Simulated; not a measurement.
# Tl2O2I2, PBE: a self-consistent calculation at fixed positions

Program: an electronic-structure code (development build), plane waves with its own PAW datasets. The cell is a known structure type with other elements put in, then strained and with its atoms displaced. It was generated, and needn't be a real material.

## Input

Lengths are in Å, energies in eV and positions fractional. Keys for the starting density, mixing and convergence are left out.

```yaml
crystal:
  lattice:
    - [3.904095, 0.071765, -0.056521]
    - [0.071765, 3.890245, 0.085265]
    - [-0.129554, 0.195441, 8.598163]
  atoms:
    - { symbol: Tl, position: [0.267657, 0.244468, 0.14042] }
    - { symbol: Tl, position: [0.790442, 0.740212, 0.863049] }
    - { symbol: O, position: [0.22954, 0.741109, 0.989271] }
    - { symbol: O, position: [0.751722, 0.232527, 0.996052] }
    - { symbol: I, position: [0.278064, 0.229449, 0.659129] }
    - { symbol: I, position: [0.753339, 0.744508, 0.346118] }
kpoints:
  mp_grid: { grid: [5, 5, 2], shift: [0.0, 0.0, 0.5] }
magnetization:
  spin_polarized: false
scf:
  occupations: { method: methfessel_paxton, width: 0.1414 }
  lower_state_search: "off"
hamiltonian:
  pseudopotentials: { kind: paw }
  xc: pbe
basis:
  ecutwfc: 420
```

## Result

- Free energy: -39044.9821 eV per cell, -6507.4970 eV per atom (its zero depends on the PAW datasets)
- Energy extrapolated to zero smearing: -39044.9817 eV per cell
- Valence electrons: 72
- k-points at the start of the run: 25
- Spin: not polarised

Electrons near each atom are the smooth valence density's integral over a sphere (radii in Å: Tl 1.40, O 0.95, I 1.40). The spheres may overlap, only waves up to 11 Å⁻¹ are summed, and the values aren't ionic charges.

| Atom | Electrons |
|---|---|
| Tl 1 | 11.17 |
| Tl 2 | 11.35 |
| O 3 | 5.64 |
| O 4 | 5.59 |
| I 5 | 15.06 |
| I 6 | 15.05 |

Long-wave Fourier components of the smooth valence density, as its integral over the cell times exp(-iG·r), in electrons:

| h k l | d, Å | Re | Im |
|---|---|---|---|
| 0 0 1 | 8.589 | 9.35 | 0.66 |
| 0 0 2 | 4.294 | -2.63 | 1.35 |
| 0 1 0 | 3.885 | 1.22 | 0.08 |
| 0 1 1 | 3.602 | 6.17 | 0.76 |
| 1 0 -1 | 3.594 | -4.81 | -0.72 |
| 1 0 1 | 3.511 | 9.51 | -0.03 |
| 0 1 -1 | 3.481 | -7.02 | -1.19 |
| 0 1 2 | 2.949 | -32.1 | -1.29 |
| 1 0 -2 | 2.933 | 31.8 | -3.30 |
| 0 0 3 | 2.863 | 16.2 | 0.64 |
| 1 0 2 | 2.844 | -28.7 | 4.96 |
| 0 1 -2 | 2.818 | 30.4 | 2.87 |
| 1 1 0 | 2.806 | -23.1 | 3.23 |
| 1 -1 0 | 2.702 | 21.5 | -5.84 |

This state isn't known to be the ground state.
